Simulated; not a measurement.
# CoCeGe3, r2SCAN +U: a self-consistent calculation at fixed positions

Program: an electronic-structure code (development build), plane waves with its own PAW datasets. The cell matches entry 1527922 of the Crystallography Open Database, at 1.011 times its volume per atom.

## Input

Lengths are in Å, energies in eV and positions fractional. Keys for the starting density, mixing and convergence are left out.

```yaml
crystal:
  lattice:
    - [-2.16741212, 2.16741212, 4.93267911]
    - [2.16741212, -2.16741212, 4.93267911]
    - [2.16741212, 2.16741212, -4.93267911]
  atoms:
    - { symbol: Co, position: [0.0, 0.0, 0.0], spin: 3.0 }
    - { symbol: Ce, position: [0.3344, 0.3344, 0.0], spin: -1.0 }
    - { symbol: Ge, position: [0.7707, 0.7707, 0.0] }
    - { symbol: Ge, position: [0.5985, 0.0985, 0.5] }
    - { symbol: Ge, position: [0.0985, 0.5985, 0.5] }
kpoints:
  mp_grid: { grid: [5, 5, 6], shift: [0.0, 0.0, 0.0] }
magnetization:
  spin_polarized: true
scf:
  occupations: { method: cold, width: 0.0976 }
hamiltonian:
  pseudopotentials: { kind: paw }
  xc: r2scan
  hubbard:
    projectors: all-electron-ortho-atomic
    sites:
      - { species: Ce, l: f, u_eff: 7.45 }
      - { species: Co, l: d, u_eff: 5.16 }
basis:
  ecutwfc: 500
```

## Result

- Free energy: -24628.7386 eV per cell, -4925.7477 eV per atom (its zero depends on the PAW datasets)
- Energy extrapolated to zero smearing: -24628.7388 eV per cell
- Valence electrons: 71
- k-points at the start of the run: 48
- Spin: collinear
- Total spin moment of the cell: about 0.1 μB

Electrons near each atom are the smooth valence density's integral over a sphere (radii in Å: Co 1.39, Ce 1.40, Ge 1.40). The spheres may overlap, only waves up to 11 Å⁻¹ are summed, and the values aren't ionic charges. The spin moments are the program's own, from other spheres that don't overlap.

| Atom | Electrons | Spin moment, μB |
|---|---|---|
| Co 1 | 16.94 | 1.66 |
| Ce 2 | 9.38 | -1.11 |
| Ge 3 | 13.11 | -0.04 |
| Ge 4 | 13.08 | -0.04 |
| Ge 5 | 13.08 | -0.04 |

Long-wave Fourier components of the smooth valence density, as its integral over the cell times exp(-iG·r), in electrons:

| h k l | d, Å | Re | Im |
|---|---|---|---|
| 1 1 -1 | 4.933 | 7.32 | -12.5 |
| 0 1 0 | 3.969 | 12.3 | 5.28 |
| 0 1 -1 | 3.969 | 12.3 | 5.28 |
| 1 0 0 | 3.969 | 12.3 | 5.28 |
| 1 0 -1 | 3.969 | 12.3 | 5.28 |
| 0 0 1 | 3.065 | 7.62 | -0.01 |
| 1 -1 0 | 3.065 | 7.61 | 0.00 |
| 1 2 -2 | 2.620 | 11.8 | -8.33 |
| 1 2 -1 | 2.620 | 11.8 | -8.33 |
| 2 1 -2 | 2.620 | 11.8 | -8.33 |
| 2 1 -1 | 2.620 | 11.8 | -8.33 |
| 0 2 -1 | 2.603 | -4.41 | 22.0 |
| 1 1 0 | 2.603 | -4.39 | 22.0 |
| 1 1 -2 | 2.603 | -4.37 | 22.0 |

This state isn't known to be the ground state. An open f shell has many self-consistent states, and a run often ends in a higher one.
